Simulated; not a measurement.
# Y3Ga3Mg3, r2SCAN: a self-consistent calculation at fixed positions

Program: an electronic-structure code (development build), plane waves with its own PAW datasets. The cell matches entry 2216819 of the Crystallography Open Database, at 0.985 times its volume per atom.

## Input

Lengths are in Å, energies in eV and positions fractional. Keys for the starting density, mixing and convergence are left out.

```yaml
crystal:
  lattice:
    - [3.616169, 6.263386, 0.0]
    - [-3.616169, 6.263386, 0.0]
    - [0.0, 0.0, 4.398265]
  atoms:
    - { symbol: "Y", position: [0.57308, 0.42692, 0.5] }
    - { symbol: "Y", position: [0.42692, 0.0, 0.5] }
    - { symbol: "Y", position: [0.0, 0.57308, 0.5] }
    - { symbol: Ga, position: [0.3333, 0.3334, 0.0] }
    - { symbol: Ga, position: [0.6667, 0.6666, 0.0] }
    - { symbol: Ga, position: [0.0, 0.0, 0.5] }
    - { symbol: Mg, position: [0.2443, 0.7557, 0.0] }
    - { symbol: Mg, position: [0.7557, 0.0, 0.0] }
    - { symbol: Mg, position: [0.0, 0.2443, 0.0] }
kpoints:
  mp_grid: { grid: [3, 3, 4], shift: [0.0, 0.0, 0.5] }
magnetization:
  spin_polarized: false
scf:
  occupations: { method: fermi_dirac, width: 0.0239 }
  lower_state_search: "off"
hamiltonian:
  pseudopotentials: { kind: paw }
  xc: r2scan
basis:
  ecutwfc: 500
```

## Result

- Free energy: -28734.5288 eV per cell, -3192.7254 eV per atom (its zero depends on the PAW datasets)
- Energy extrapolated to zero smearing: -28734.5288 eV per cell
- Valence electrons: 102
- k-points at the start of the run: 8
- Spin: not polarised

Electrons near each atom are the smooth valence density's integral over a sphere (radii in Å: Y 1.40, Ga 1.40, Mg 1.40). The spheres may overlap, only waves up to 11 Å⁻¹ are summed, and the values aren't ionic charges.

| Atom | Electrons |
|---|---|
| Y 1 | 8.81 |
| Y 2 | 8.81 |
| Y 3 | 8.81 |
| Ga 4 | 12.20 |
| Ga 5 | 12.20 |
| Ga 6 | 12.15 |
| Mg 7 | 9.00 |
| Mg 8 | 9.00 |
| Mg 9 | 9.00 |

Long-wave Fourier components of the smooth valence density, as its integral over the cell times exp(-iG·r), in electrons:

| h k l | d, Å | Re | Im |
|---|---|---|---|
| 0 1 0 | 6.263 | 2.49 | 0.00 |
| 1 0 0 | 6.263 | 2.51 | 0.00 |
| 1 1 0 | 6.263 | 2.51 | 0.00 |
| 0 0 1 | 4.398 | 13.4 | 0.00 |
| 1 2 0 | 3.616 | 15.7 | 4.21 |
| 1 -1 0 | 3.616 | 15.7 | 4.21 |
| 2 1 0 | 3.616 | 15.7 | -4.21 |
| 0 1 1 | 3.599 | -6.88 | 0.00 |
| 0 1 -1 | 3.599 | -6.88 | 0.00 |
| 1 0 1 | 3.599 | -6.87 | 0.00 |
| 1 0 -1 | 3.599 | -6.87 | 0.00 |
| 1 1 1 | 3.599 | -6.87 | 0.00 |
| 1 1 -1 | 3.599 | -6.87 | 0.00 |
| 0 2 0 | 3.132 | 4.79 | 0.00 |

This state isn't known to be the ground state.
